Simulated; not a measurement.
# O8Br2Ir2, PBE: a self-consistent calculation at fixed positions

Program: an electronic-structure code (development build), plane waves with its own PAW datasets. The cell is disordered. It was generated, and needn't be a real material.

## Input

Lengths are in Å, energies in eV and positions fractional. Keys for the starting density, mixing and convergence are left out.

```yaml
crystal:
  lattice:
    - [5.255178, -3.029224, -0.377864]
    - [1.026806, 4.655538, 0.153315]
    - [0.858874, -1.036154, 6.332296]
  atoms:
    - { symbol: O, position: [0.90009, 0.990129, 0.087091] }
    - { symbol: O, position: [0.71746, 0.761538, 0.843325] }
    - { symbol: O, position: [0.112482, 0.917174, 0.298701] }
    - { symbol: O, position: [0.225456, 0.498832, 0.954861] }
    - { symbol: Br, position: [0.846329, 0.477219, 0.146986] }
    - { symbol: Br, position: [0.748862, 0.064452, 0.462085] }
    - { symbol: O, position: [0.886016, 0.200628, 0.809539] }
    - { symbol: O, position: [0.517163, 0.36384, 0.94512] }
    - { symbol: O, position: [0.44513, 0.921255, 0.976081] }
    - { symbol: O, position: [0.009255, 0.532204, 0.58176] }
    - { symbol: Ir, position: [0.376355, 0.535421, 0.321762] }
    - { symbol: Ir, position: [0.267069, 0.06277, 0.663501] }
kpoints:
  mp_grid: { grid: [3, 4, 3], shift: [0.0, 0.5, 0.5] }
magnetization:
  spin_polarized: false
scf:
  occupations: { method: gaussian, width: 0.2385 }
  lower_state_search: "off"
hamiltonian:
  pseudopotentials: { kind: paw }
  xc: pbe
basis:
  ecutwfc: 420
```

## Result

- Free energy: -33934.8151 eV per cell, -2827.9013 eV per atom (its zero depends on the PAW datasets)
- Energy extrapolated to zero smearing: -33934.5676 eV per cell
- Valence electrons: 96
- k-points at the start of the run: 18
- Spin: not polarised

Electrons near each atom are the smooth valence density's integral over a sphere (radii in Å: O 0.95, Br 1.40, Ir 1.40). The spheres may overlap, only waves up to 11 Å⁻¹ are summed, and the values aren't ionic charges.

| Atom | Electrons |
|---|---|
| O 1 | 5.22 |
| O 2 | 5.14 |
| O 3 | 5.23 |
| O 4 | 5.20 |
| Br 5 | 5.73 |
| Br 6 | 5.75 |
| O 7 | 5.20 |
| O 8 | 5.21 |
| O 9 | 5.15 |
| O 10 | 5.23 |
| Ir 11 | 15.15 |
| Ir 12 | 15.09 |

Long-wave Fourier components of the smooth valence density, as its integral over the cell times exp(-iG·r), in electrons:

| h k l | d, Å | Re | Im |
|---|---|---|---|
| 0 0 1 | 6.404 | 3.16 | 2.18 |
| 1 0 0 | 5.758 | -1.42 | -13.0 |
| 0 1 0 | 4.539 | 1.53 | -1.83 |
| 1 0 1 | 4.538 | -4.20 | 12.6 |
| 1 -1 0 | 4.216 | 6.70 | 4.09 |
| 1 0 -1 | 4.065 | -3.01 | 7.62 |
| 0 1 -1 | 3.811 | -10.5 | -12.0 |
| 1 -1 1 | 3.764 | 10.8 | 0.18 |
| 0 1 1 | 3.604 | 6.72 | 12.8 |
| 1 -1 -1 | 3.321 | -6.48 | 9.15 |
| 0 0 2 | 3.202 | -2.27 | 5.86 |
| 1 1 0 | 3.144 | 5.95 | 0.85 |
| 1 0 2 | 2.940 | -5.03 | -7.36 |
| 2 0 0 | 2.879 | -6.28 | 15.9 |

This state isn't known to be the ground state.
